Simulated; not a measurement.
# Yb2Ni2Al4, PBE +U: a self-consistent calculation at fixed positions

Program: an electronic-structure code (development build), plane waves with its own PAW datasets. The cell matches entry 8104529 of the Crystallography Open Database, at 1.002 times its volume per atom.

## Input

Lengths are in Å, energies in eV and positions fractional. Keys for the starting density, mixing and convergence are left out.

```yaml
crystal:
  lattice:
    - [2.02129845, 4.94743339, 0.0]
    - [2.02129845, -4.94743339, 0.0]
    - [0.0, 0.0, -6.82804843]
  atoms:
    - { symbol: Yb, position: [0.4359, 0.5641, 0.75] }
    - { symbol: Yb, position: [0.5641, 0.4359, 0.25] }
    - { symbol: Ni, position: [0.7144, 0.2856, 0.75] }
    - { symbol: Ni, position: [0.2856, 0.7144, 0.25] }
    - { symbol: Al, position: [0.151, 0.849, 0.946] }
    - { symbol: Al, position: [0.849, 0.151, 0.446] }
    - { symbol: Al, position: [0.849, 0.151, 0.054] }
    - { symbol: Al, position: [0.151, 0.849, 0.554] }
kpoints:
  mp_grid: { grid: [5, 5, 3], shift: [0.5, 0.5, 0.0] }
magnetization:
  spin_polarized: true
scf:
  occupations: { method: fermi_dirac }
hamiltonian:
  pseudopotentials: { kind: paw }
  xc: pbe
  hubbard:
    projectors: all-electron-ortho-atomic
    sites:
      - { species: Ni, l: d, u: 2.22, j: 0.74 }
      - { species: Yb, l: f, u: 5.34, j: 0.79 }
basis:
  ecutwfc: 420
```

## Result

- Free energy: -41421.2931 eV per cell, -5177.6616 eV per atom (its zero depends on the PAW datasets)
- Energy extrapolated to zero smearing: -41421.2276 eV per cell
- Valence electrons: 96
- k-points at the start of the run: 18
- Spin: collinear, with every site's spin moment under 0.01 μB

Electrons near each atom are the smooth valence density's integral over a sphere (radii in Å: Yb 1.40, Ni 1.38, Al 1.40). The spheres may overlap, only waves up to 11 Å⁻¹ are summed, and the values aren't ionic charges.

| Atom | Electrons |
|---|---|
| Yb 1 | 22.25 |
| Yb 2 | 22.25 |
| Ni 3 | 17.93 |
| Ni 4 | 17.93 |
| Al 5 | 2.27 |
| Al 6 | 2.27 |
| Al 7 | 2.27 |
| Al 8 | 2.27 |

Long-wave Fourier components of the smooth valence density, as its integral over the cell times exp(-iG·r), in electrons:

| h k l | d, Å | Re | Im |
|---|---|---|---|
| 1 -1 0 | 4.947 | -3.02 | 0.00 |
| 1 -1 1 | 4.006 | -12.7 | 0.00 |
| 1 -1 -1 | 4.006 | 12.7 | 0.00 |
| 0 1 0 | 3.742 | -38.2 | 0.00 |
| 1 0 0 | 3.742 | -38.2 | 0.00 |
| 0 0 2 | 3.414 | -61.9 | 0.00 |
| 0 1 1 | 3.282 | 13.4 | 0.00 |
| 0 1 -1 | 3.282 | -13.4 | 0.00 |
| 1 0 1 | 3.282 | -13.4 | 0.00 |
| 1 0 -1 | 3.282 | 13.4 | 0.00 |
| 1 -1 2 | 2.810 | 1.47 | 0.00 |
| 1 -1 -2 | 2.810 | 1.47 | 0.00 |
| 1 -2 0 | 2.556 | 4.32 | 0.00 |
| 2 -1 0 | 2.556 | 4.32 | 0.00 |

This state isn't known to be the ground state.
